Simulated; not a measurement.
# V2Zr2Si2, PBE: a self-consistent calculation at fixed positions

Program: an electronic-structure code (development build), plane waves with its own PAW datasets. The cell matches entry 9008332 of the Crystallography Open Database, at 0.972 times its volume per atom.

## Input

Lengths are in Å, energies in eV and positions fractional. Keys for the starting density, mixing and convergence are left out.

```yaml
crystal:
  lattice:
    - [3.660532, 0.0, 0.0]
    - [0.0, 3.660532, 0.0]
    - [0.0, 0.0, 7.144724]
  atoms:
    - { symbol: V, position: [0.0, 0.0, 0.0] }
    - { symbol: V, position: [0.5, 0.5, 0.0] }
    - { symbol: Zr, position: [0.5, 0.0, 0.64] }
    - { symbol: Zr, position: [0.0, 0.5, 0.36] }
    - { symbol: Si, position: [0.5, 0.0, 0.255] }
    - { symbol: Si, position: [0.0, 0.5, 0.745] }
kpoints:
  mp_grid: { grid: [5, 5, 3], shift: [0.0, 0.0, 0.0] }
magnetization:
  spin_polarized: false
scf:
  occupations: { method: fermi_dirac }
  lower_state_search: "off"
hamiltonian:
  pseudopotentials: { kind: paw }
  xc: pbe
basis:
  ecutwfc: 420
```

## Result

- Free energy: -15468.6436 eV per cell, -2578.1073 eV per atom (its zero depends on the PAW datasets)
- Energy extrapolated to zero smearing: -15468.5836 eV per cell
- Valence electrons: 58
- k-points at the start of the run: 12
- Spin: not polarised

Electrons near each atom are the smooth valence density's integral over a sphere (radii in Å: V 1.40, Zr 1.40, Si 1.40). The spheres may overlap, only waves up to 11 Å⁻¹ are summed, and the values aren't ionic charges.

| Atom | Electrons |
|---|---|
| V 1 | 12.44 |
| V 2 | 12.44 |
| Zr 3 | 10.17 |
| Zr 4 | 10.17 |
| Si 5 | 3.81 |
| Si 6 | 3.81 |

Long-wave Fourier components of the smooth valence density, as its integral over the cell times exp(-iG·r), in electrons:

| h k l | d, Å | Re | Im |
|---|---|---|---|
| 0 0 1 | 7.145 | 10.3 | 0.00 |
| 0 0 2 | 3.572 | 12.8 | 0.00 |
| 0 1 1 | 3.258 | 0.00 | 7.27 |
| 0 1 -1 | 3.258 | 0.00 | -7.27 |
| 1 0 1 | 3.258 | 0.00 | -7.27 |
| 1 0 -1 | 3.258 | 0.00 | 7.27 |
| 1 1 0 | 2.588 | 3.72 | 0.00 |
| 1 -1 0 | 2.588 | 3.72 | 0.00 |
| 0 1 2 | 2.557 | 0.00 | -9.27 |
| 0 1 -2 | 2.557 | 0.00 | 9.27 |
| 1 0 2 | 2.557 | 0.00 | 9.27 |
| 1 0 -2 | 2.557 | 0.00 | -9.27 |
| 1 1 1 | 2.434 | 19.6 | 0.00 |
| 1 1 -1 | 2.434 | 19.6 | 0.00 |

This state isn't known to be the ground state.
